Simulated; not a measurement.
# Pb2Sb2O4Cl2, PBE: a self-consistent calculation at fixed positions

Program: an electronic-structure code (development build), plane waves with its own PAW datasets. The cell matches entry 9010005 of the Crystallography Open Database, at 1.032 times its volume per atom.

## Input

Lengths are in Å, energies in eV and positions fractional. Keys for the starting density, mixing and convergence are left out.

```yaml
crystal:
  lattice:
    - [5.661552, 0.0, 0.0]
    - [2.830776, -6.186481, 0.0]
    - [0.0, 0.0, -5.504933]
  atoms:
    - { symbol: Pb, position: [0.3812, 0.2376, 0.75] }
    - { symbol: Pb, position: [0.6188, 0.7624, 0.25] }
    - { symbol: Sb, position: [0.0795, 0.841, 0.75] }
    - { symbol: Sb, position: [0.9205, 0.159, 0.25] }
    - { symbol: O, position: [0.2183, 0.0, 0.0] }
    - { symbol: O, position: [0.7817, 0.0, 0.5] }
    - { symbol: O, position: [0.7817, 0.0, 0.0] }
    - { symbol: O, position: [0.2183, 0.0, 0.5] }
    - { symbol: Cl, position: [0.7458, 0.5084, 0.75] }
    - { symbol: Cl, position: [0.2542, 0.4916, 0.25] }
kpoints:
  mp_grid: { grid: [4, 3, 3], shift: [0.5, 0.0, 0.0] }
magnetization:
  spin_polarized: false
scf:
  occupations: { method: fermi_dirac }
  lower_state_search: "off"
hamiltonian:
  pseudopotentials: { kind: paw }
  xc: pbe
basis:
  ecutwfc: 420
```

## Result

- Free energy: -41213.3922 eV per cell, -4121.3392 eV per atom (its zero depends on the PAW datasets)
- Energy extrapolated to zero smearing: -41213.3922 eV per cell
- Valence electrons: 96
- k-points at the start of the run: 12
- Spin: not polarised

Electrons near each atom are the smooth valence density's integral over a sphere (radii in Å: Pb 1.40, Sb 1.40, O 0.95, Cl 1.28). The spheres may overlap, only waves up to 11 Å⁻¹ are summed, and the values aren't ionic charges.

| Atom | Electrons |
|---|---|
| Pb 1 | 11.76 |
| Pb 2 | 11.76 |
| Sb 3 | 13.22 |
| Sb 4 | 13.22 |
| O 5 | 5.69 |
| O 6 | 5.69 |
| O 7 | 5.69 |
| O 8 | 5.69 |
| Cl 9 | 6.18 |
| Cl 10 | 6.18 |

Long-wave Fourier components of the smooth valence density, as its integral over the cell times exp(-iG·r), in electrons:

| h k l | d, Å | Re | Im |
|---|---|---|---|
| 0 1 0 | 6.186 | 26.1 | 0.00 |
| 1 0 0 | 5.148 | 9.19 | 0.00 |
| 1 1 0 | 5.148 | 9.19 | 0.00 |
| 0 1 1 | 4.112 | 0.38 | 0.00 |
| 0 1 -1 | 4.112 | -0.38 | 0.00 |
| 1 0 1 | 3.760 | 13.1 | 0.00 |
| 1 0 -1 | 3.760 | -13.1 | 0.00 |
| 1 1 1 | 3.760 | -13.1 | 0.00 |
| 1 1 -1 | 3.760 | 13.1 | 0.00 |
| 1 2 0 | 3.334 | 15.7 | 0.00 |
| 1 -1 0 | 3.334 | 15.7 | 0.00 |
| 0 2 0 | 3.093 | 2.91 | 0.00 |
| 1 2 1 | 2.852 | -34.4 | 0.00 |
| 1 2 -1 | 2.852 | 34.4 | 0.00 |

This state isn't known to be the ground state.
